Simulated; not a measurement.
# Ti4Gd4Si4, r2SCAN +U: a self-consistent calculation at fixed positions

Program: an electronic-structure code (development build), plane waves with its own PAW datasets. The cell matches entry 1521559 of the Crystallography Open Database, at 1.011 times its volume per atom.

## Input

Lengths are in Å, energies in eV and positions fractional. Keys for the starting density, mixing and convergence are left out.

```yaml
crystal:
  lattice:
    - [4.06131301, 0.0, 7.66891532]
    - [0.0, 4.06131301, 0.0]
    - [4.06131301, 0.0, -7.66891532]
  atoms:
    - { symbol: Ti, position: [0.375, 0.25, 0.375], spin: 1.0 }
    - { symbol: Ti, position: [0.875, 0.25, 0.875], spin: 1.0 }
    - { symbol: Ti, position: [0.125, 0.75, 0.125], spin: 1.0 }
    - { symbol: Ti, position: [0.625, 0.75, 0.625], spin: 1.0 }
    - { symbol: Gd, position: [0.4505, 0.25, 0.7995], spin: 7.0 }
    - { symbol: Gd, position: [0.9505, 0.25, 0.2995], spin: 7.0 }
    - { symbol: Gd, position: [0.0495, 0.75, 0.7005], spin: 7.0 }
    - { symbol: Gd, position: [0.5495, 0.75, 0.2005], spin: 7.0 }
    - { symbol: Si, position: [0.247, 0.25, 0.003], spin: 0.0 }
    - { symbol: Si, position: [0.747, 0.25, 0.503], spin: 0.0 }
    - { symbol: Si, position: [0.253, 0.75, 0.497], spin: 0.0 }
    - { symbol: Si, position: [0.753, 0.75, 0.997], spin: 0.0 }
kpoints:
  mp_grid: { grid: [3, 5, 3], shift: [0.5, 0.0, 0.5] }
magnetization:
  spin_polarized: true
scf:
  occupations: { method: fermi_dirac }
hamiltonian:
  pseudopotentials: { kind: paw }
  xc: r2scan
  hubbard:
    projectors: all-electron-ortho-atomic
    sites:
      - { species: Gd, l: f, u_eff: 2.2 }
      - { species: Ti, l: d, u_eff: 1.33 }
basis:
  ecutwfc: 500
```

## Result

- Free energy: -49962.2769 eV per cell, -4163.5231 eV per atom (its zero depends on the PAW datasets)
- Energy extrapolated to zero smearing: -49962.1549 eV per cell
- Valence electrons: 136
- k-points at the start of the run: 12
- Spin: collinear
- Total spin moment of the cell: about 37.6 μB

Electrons near each atom are the smooth valence density's integral over a sphere (radii in Å: Ti 1.40, Gd 1.40, Si 1.40). The spheres may overlap, only waves up to 11 Å⁻¹ are summed, and the values aren't ionic charges. The spin moments are the program's own, from other spheres that don't overlap.

| Atom | Electrons | Spin moment, μB |
|---|---|---|
| Ti 1 | 10.83 | 1.21 |
| Ti 2 | 10.83 | 1.21 |
| Ti 3 | 10.83 | 1.21 |
| Ti 4 | 10.83 | 1.21 |
| Gd 5 | 15.73 | 7.31 |
| Gd 6 | 15.73 | 7.31 |
| Gd 7 | 15.73 | 7.31 |
| Gd 8 | 15.73 | 7.31 |
| Si 9 | 3.47 | -0.14 |
| Si 10 | 3.47 | -0.14 |
| Si 11 | 3.47 | -0.14 |
| Si 12 | 3.47 | -0.14 |

Long-wave Fourier components of the smooth valence density, as its integral over the cell times exp(-iG·r), in electrons:

| h k l | d, Å | Re | Im |
|---|---|---|---|
| 1 0 -1 | 7.669 | 6.50 | 0.00 |
| 2 0 -2 | 3.834 | 10.5 | 0.00 |
| 0 0 2 | 3.589 | -31.9 | 0.00 |
| 1 1 -1 | 3.589 | 31.9 | 0.00 |
| 1 -1 -1 | 3.589 | -31.9 | 0.00 |
| 2 0 0 | 3.589 | 31.9 | 0.00 |
| 1 1 1 | 2.872 | -15.7 | 0.00 |
| 1 -1 1 | 2.872 | 15.7 | 0.00 |
| 3 0 -1 | 2.788 | -37.0 | 0.00 |
| 1 0 -3 | 2.788 | 37.0 | 0.00 |
| 2 1 -2 | 2.788 | -37.0 | 0.00 |
| 2 -1 -2 | 2.788 | 37.0 | 0.00 |
| 0 1 2 | 2.689 | 48.1 | 0.00 |
| 0 1 -2 | 2.689 | -48.1 | 0.00 |

This state isn't known to be the ground state.
